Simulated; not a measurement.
# BBeNi3, a composed functional: a self-consistent calculation at fixed positions

Program: an electronic-structure code (development build), plane waves with its own PAW datasets. The cell is a known structure type with other elements put in, then strained and with its atoms displaced. It was generated, and needn't be a real material.

## Input

Lengths are in Å, energies in eV and positions fractional. Keys for the starting density, mixing and convergence are left out.

```yaml
crystal:
  lattice:
    - [3.627009, -0.008882, 0.014811]
    - [-0.008882, 3.634201, 0.00989]
    - [0.014811, 0.00989, 3.606495]
  atoms:
    - { symbol: B, position: [0.49225, 0.491815, 0.506281] }
    - { symbol: Be, position: [0.99868, 0.000765, 0.001051] }
    - { symbol: Ni, position: [0.995887, 0.50436, 0.510782], spin: 2.0 }
    - { symbol: Ni, position: [0.501155, 0.001367, 0.495592], spin: -2.0 }
    - { symbol: Ni, position: [0.506274, 0.507676, 0.003434], spin: 2.0 }
kpoints:
  mp_grid: { grid: [5, 5, 5], shift: [0, 0, 0] }
magnetization:
  spin_polarized: true
scf:
  occupations: { method: fermi_dirac }
hamiltonian:
  pseudopotentials: { kind: paw }
  xc:
    exchange: pbe
    correlation: pbe
    exx: { coeff: 0.371, omega: 0.32 }
basis:
  ecutwfc: 420
```

## Result

- Free energy: -17759.1949 eV per cell, -3551.8390 eV per atom (its zero depends on the PAW datasets)
- Energy extrapolated to zero smearing: -17759.1777 eV per cell
- Valence electrons: 59
- k-points at the start of the run: 63
- Spin: collinear
- Total spin moment of the cell: about 0.0 μB

Electrons near each atom are the smooth valence density's integral over a sphere (radii in Å: B 1.15, Be 1.31, Ni 1.38). The spheres may overlap, only waves up to 11 Å⁻¹ are summed, and the values aren't ionic charges. The spin moments are the program's own, from other spheres that don't overlap.

| Atom | Electrons | Spin moment, μB |
|---|---|---|
| B 1 | 4.43 | 0.00 |
| Be 2 | 1.69 | 0.00 |
| Ni 3 | 18.52 | 0.60 |
| Ni 4 | 18.51 | -0.61 |
| Ni 5 | 18.60 | 0.00 |

Long-wave Fourier components of the smooth valence density, as its integral over the cell times exp(-iG·r), in electrons:

| h k l | d, Å | Re | Im |
|---|---|---|---|
| 0 1 0 | 3.634 | -15.8 | 0.90 |
| 1 0 0 | 3.627 | -15.8 | 1.00 |
| 0 0 1 | 3.606 | -15.7 | 0.34 |
| 1 -1 0 | 2.574 | -11.2 | -0.58 |
| 1 0 1 | 2.568 | -11.2 | 1.57 |
| 0 1 1 | 2.567 | -11.3 | -0.54 |
| 1 1 0 | 2.561 | -11.3 | -0.76 |
| 0 1 -1 | 2.553 | -11.2 | 1.41 |
| 1 0 -1 | 2.547 | -11.2 | -1.28 |
| 1 1 1 | 2.098 | 32.0 | -1.85 |
| 1 -1 1 | 2.097 | 32.1 | 0.05 |
| 1 -1 -1 | 2.093 | 32.0 | 1.34 |
| 1 1 -1 | 2.079 | 31.8 | -0.55 |
| 0 2 0 | 1.817 | 29.1 | -1.57 |

This state isn't known to be the ground state.
